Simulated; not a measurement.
# ScGa, PBE0: a self-consistent calculation at fixed positions

Program: an electronic-structure code (development build), plane waves with its own PAW datasets. The cell is a known structure type with other elements put in, at an estimated volume. It was generated, and needn't be a real material.

## Input

Lengths are in Å, energies in eV and positions fractional. Keys for the starting density, mixing and convergence are left out.

```yaml
crystal:
  lattice:
    - [3.438849, 0.0, 0.0]
    - [0.0, 3.438849, 0.0]
    - [0.0, 0.0, 3.438849]
  atoms:
    - { symbol: Sc, position: [0.5, 0.5, 0.5] }
    - { symbol: Ga, position: [0.0, 0.0, 0.0] }
kpoints:
  mp_grid: { grid: [3, 3, 3], shift: [0, 0, 0] }
magnetization:
  spin_polarized: false
scf:
  occupations: { method: fermi_dirac }
hamiltonian:
  pseudopotentials: { kind: paw }
  xc: pbe0
basis:
  ecutwfc: 420
```

## Result

The hybrid ran on the mesh above. Its free energy and density were then corrected to a 5×5×5 mesh, by adding the change that a PBE run showed between the two meshes.

- Free energy: -5920.8284 eV per cell, -2960.4142 eV per atom (its zero depends on the PAW datasets)
- Valence electrons: 24
- k-points at the start of the run: 4
- Spin: not polarised

Electrons near each atom are the smooth valence density's integral over a sphere (radii in Å: Sc 1.40, Ga 1.40). The spheres may overlap, only waves up to 11 Å⁻¹ are summed, and the values aren't ionic charges.

| Atom | Electrons |
|---|---|
| Sc 1 | 9.32 |
| Ga 2 | 12.07 |

Long-wave Fourier components of the smooth valence density, as the integral over the cell of the density times exp(-iG·r), in electrons:

| h k l | d, Å | Re | Im |
|---|---|---|---|
| 0 0 1 | 3.439 | 2.89 | 0.00 |
| 0 1 0 | 3.439 | 2.89 | 0.00 |
| 1 0 0 | 3.439 | 2.89 | 0.00 |
| 0 1 1 | 2.432 | 13.0 | 0.00 |
| 0 1 -1 | 2.432 | 13.0 | 0.00 |
| 1 0 1 | 2.432 | 13.0 | 0.00 |
| 1 0 -1 | 2.432 | 13.0 | 0.00 |
| 1 1 0 | 2.432 | 13.0 | 0.00 |
| 1 -1 0 | 2.432 | 13.0 | 0.00 |
| 1 1 1 | 1.985 | 2.77 | 0.00 |
| 1 1 -1 | 1.985 | 2.77 | 0.00 |
| 1 -1 1 | 1.985 | 2.77 | 0.00 |
| 1 -1 -1 | 1.985 | 2.77 | 0.00 |
| 0 0 2 | 1.719 | 9.32 | 0.00 |

This state isn't known to be the ground state.
